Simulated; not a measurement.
# MnI2, revPBE0: a self-consistent calculation at fixed positions

Program: an electronic-structure code (development build), plane waves with its own PAW datasets. The system is an isolated atom, molecule or cluster in a periodic box.

## Input

Lengths are in Å, energies in eV and positions fractional. Keys for the starting density, mixing and convergence are left out.

```yaml
crystal:
  lattice:
    - [14.457177, 0.0, 0.0]
    - [0.0, 14.457177, 0.0]
    - [0.0, 0.0, 14.457177]
  atoms:
    - { symbol: Mn, position: [0.5, 0.5, 0.5], spin: 4.5 }
    - { symbol: I, position: [0.653877478, 0.5, 0.606749503] }
    - { symbol: I, position: [0.346122522, 0.5, 0.606749503] }
kpoints:
  mp_grid: { grid: [1, 1, 1], shift: [0, 0, 0] }
magnetization:
  spin_polarized: true
scf:
  occupations: { method: gaussian, width: 0.1422 }
hamiltonian:
  pseudopotentials: { kind: paw }
  xc: revpbe0
basis:
  ecutwfc: 420
```

## Result

- Free energy: -18944.9283 eV per cell, -6314.9761 eV per atom (its zero depends on the PAW datasets)
- Valence electrons: 49
- k-points at the start of the run: 1
- Spin: collinear
- Total spin moment of the cell: about 5.0 μB

Electrons near each atom are the smooth valence density's integral over a sphere (radii in Å: Mn 1.40, I 1.40). The spheres may overlap, only waves up to 11 Å⁻¹ are summed, and the values aren't ionic charges. The spin moments are the program's own, from other spheres that don't overlap.

| Atom | Electrons | Spin moment, μB |
|---|---|---|
| Mn 1 | 13.60 | 4.59 |
| I 2 | 15.08 | 0.00 |
| I 3 | 15.08 | 0.00 |

Long-wave Fourier components of the smooth valence density, as its integral over the cell times exp(-iG·r), in electrons:

| h k l | d, Å | Re | Im |
|---|---|---|---|
| 0 0 1 | 14.457 | -40.6 | 21.0 |
| 0 1 0 | 14.457 | -47.8 | 0.00 |
| 1 0 0 | 14.457 | -33.3 | 0.00 |
| 0 1 1 | 10.223 | 39.6 | -20.4 |
| 0 1 -1 | 10.223 | 39.6 | 20.4 |
| 1 0 1 | 10.223 | 28.5 | -11.7 |
| 1 0 -1 | 10.223 | 28.5 | 11.7 |
| 1 1 0 | 10.223 | 32.5 | 0.00 |
| 1 -1 0 | 10.223 | 32.5 | 0.00 |
| 1 1 1 | 8.347 | -27.9 | 11.4 |
| 1 1 -1 | 8.347 | -27.9 | -11.4 |
| 1 -1 1 | 8.347 | -27.9 | 11.4 |
| 1 -1 -1 | 8.347 | -27.9 | -11.4 |
| 0 0 2 | 7.229 | 20.7 | -30.4 |

This state isn't known to be the ground state.
